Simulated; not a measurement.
# Se4Cu2Al2, r2SCAN with spin-orbit coupling: a self-consistent calculation at fixed positions

Program: an electronic-structure code (development build), plane waves with its own PAW datasets. The cell matches entry 1542202 of the Crystallography Open Database, at 1.022 times its volume per atom.

## Input

Lengths are in Å, energies in eV and positions fractional. Keys for the starting density, mixing and convergence are left out.

```yaml
crystal:
  lattice:
    - [0.0, 5.657546, 0.0]
    - [5.657546, 0.0, 0.0]
    - [2.828773, 2.828773, -5.500419]
  atoms:
    - { symbol: Se, position: [0.375, 0.385, 0.75] }
    - { symbol: Se, position: [0.615, 0.125, 0.25] }
    - { symbol: Se, position: [0.875, 0.865, 0.75] }
    - { symbol: Se, position: [0.135, 0.625, 0.25] }
    - { symbol: Cu, position: [0.0, 0.0, 0.0], spin: 1, spin_axis: [0.41591, 0.41591, -0.80872] }
    - { symbol: Cu, position: [0.75, 0.25, 0.5], spin: 1, spin_axis: [0.41591, 0.41591, -0.80872] }
    - { symbol: Al, position: [0.5, 0.5, 0.0] }
    - { symbol: Al, position: [0.25, 0.75, 0.5] }
kpoints:
  mp_grid: { grid: [4, 4, 3], shift: [0.5, 0.5, 0.5] }
magnetization:
  noncollinear: true
  spin_orbit: true
scf:
  occupations: { method: fermi_dirac }
hamiltonian:
  pseudopotentials: { kind: paw_fr }
  xc: r2scan
basis:
  ecutwfc: 500
```

## Result

- Free energy: -36244.9612 eV per cell, -4530.6202 eV per atom (its zero depends on the PAW datasets)
- Energy extrapolated to zero smearing: -36244.9612 eV per cell
- Valence electrons: 108
- k-points at the start of the run: 26
- Spin: spinor wavefunctions, with every site's spin moment under 0.01 μB

Electrons near each atom are the smooth valence density's integral over a sphere (radii in Å: Se 1.40, Cu 1.40, Al 1.40). The spheres may overlap, only waves up to 11 Å⁻¹ are summed, and the values aren't ionic charges.

| Atom | Electrons |
|---|---|
| Se 1 | 15.24 |
| Se 2 | 15.24 |
| Se 3 | 15.24 |
| Se 4 | 15.24 |
| Cu 5 | 18.51 |
| Cu 6 | 18.51 |
| Al 7 | 2.19 |
| Al 8 | 2.19 |

Long-wave Fourier components of the smooth valence density, as its integral over the cell times exp(-iG·r), in electrons:

| h k l | d, Å | Re | Im |
|---|---|---|---|
| 0 1 0 | 5.031 | 14.3 | -14.3 |
| 0 1 1 | 5.031 | 14.3 | 14.3 |
| 1 0 0 | 5.031 | 14.3 | 14.3 |
| 1 0 1 | 5.031 | 14.3 | -14.3 |
| 1 1 0 | 3.235 | 31.3 | 45.7 |
| 1 1 2 | 3.235 | 31.3 | -45.7 |
| 1 -1 1 | 3.235 | 31.3 | 45.7 |
| 1 -1 -1 | 3.235 | 31.3 | -45.7 |
| 0 1 2 | 3.077 | 15.3 | -15.3 |
| 0 1 -1 | 3.077 | 15.3 | 15.3 |
| 1 0 2 | 3.077 | 15.3 | 15.3 |
| 1 0 -1 | 3.077 | 15.3 | -15.3 |
| 0 2 1 | 2.829 | -12.7 | 0.00 |
| 2 0 1 | 2.829 | -12.7 | 0.00 |

This state isn't known to be the ground state.
